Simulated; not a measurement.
# CaMgC2O6, PBE: a self-consistent calculation at fixed positions

Program: an electronic-structure code (development build), plane waves with its own PAW datasets. The cell is a slab in vacuum. It was generated, and needn't be a real material.

## Input

Lengths are in Å, energies in eV and positions fractional. Keys for the starting density, mixing and convergence are left out.

```yaml
crystal:
  lattice:
    - [6.087169, 0.0, 0.0]
    - [-2.116226, -7.407991, 0.0]
    - [0.0, 0.0, 13.717763]
  atoms:
    - { symbol: Ca, position: [0.825199, 0.311208, 0.058796] }
    - { symbol: Mg, position: [0.809761, 0.830532, 0.07591] }
    - { symbol: C, position: [0.308869, 0.546894, 0.061902] }
    - { symbol: C, position: [0.317947, 0.071326, 0.064118] }
    - { symbol: O, position: [0.828476, 0.025084, 0.155015] }
    - { symbol: O, position: [0.208906, 0.43066, 0.118247] }
    - { symbol: O, position: [0.436028, 0.655728, 0.114708] }
    - { symbol: O, position: [0.331552, 0.084702, 0.16127] }
    - { symbol: O, position: [0.412465, 0.18936, 0.018923] }
    - { symbol: O, position: [0.164312, 0.962131, 0.034459] }
kpoints:
  mp_grid: { grid: [3, 3, 1], shift: [0.0, 0.5, 0.0] }
magnetization:
  spin_polarized: false
scf:
  occupations: { method: fermi_dirac }
  lower_state_search: "off"
hamiltonian:
  pseudopotentials: { kind: paw }
  xc: pbe
basis:
  ecutwfc: 420
```

## Result

- Free energy: -7638.0461 eV per cell, -763.8046 eV per atom (its zero depends on the PAW datasets)
- Energy extrapolated to zero smearing: -7637.8700 eV per cell
- Valence electrons: 64
- k-points at the start of the run: 5
- Spin: not polarised

Electrons near each atom are the smooth valence density's integral over a sphere (radii in Å: Ca 1.40, Mg 1.40, C 1.06, O 0.95). The spheres may overlap, only waves up to 11 Å⁻¹ are summed, and the values aren't ionic charges.

| Atom | Electrons |
|---|---|
| Ca 1 | 8.29 |
| Mg 2 | 9.20 |
| C 3 | 5.68 |
| C 4 | 7.26 |
| O 5 | 5.46 |
| O 6 | 5.99 |
| O 7 | 5.97 |
| O 8 | 5.70 |
| O 9 | 6.21 |
| O 10 | 6.16 |

Long-wave Fourier components of the smooth valence density, as its integral over the cell times exp(-iG·r), in electrons:

| h k l | d, Å | Re | Im |
|---|---|---|---|
| 0 0 1 | 13.718 | 51.4 | -31.0 |
| 0 1 0 | 7.408 | 11.4 | -6.15 |
| 0 0 2 | 6.859 | 23.3 | -43.6 |
| 0 1 1 | 6.518 | 6.39 | -10.8 |
| 0 1 -1 | 6.518 | 9.53 | 0.82 |
| 1 0 0 | 5.853 | -1.65 | -6.70 |
| 1 0 1 | 5.383 | -3.52 | -4.52 |
| 1 0 -1 | 5.383 | 1.52 | -5.94 |
| 1 -1 0 | 5.365 | 7.61 | 2.03 |
| 0 1 2 | 5.033 | 0.85 | -8.60 |
| 0 1 -2 | 5.033 | 2.71 | 2.48 |
| 1 -1 1 | 4.997 | 11.8 | -5.18 |
| 1 -1 -1 | 4.997 | -0.43 | 4.00 |
| 0 0 3 | 4.573 | -0.94 | -35.3 |

This state isn't known to be the ground state.
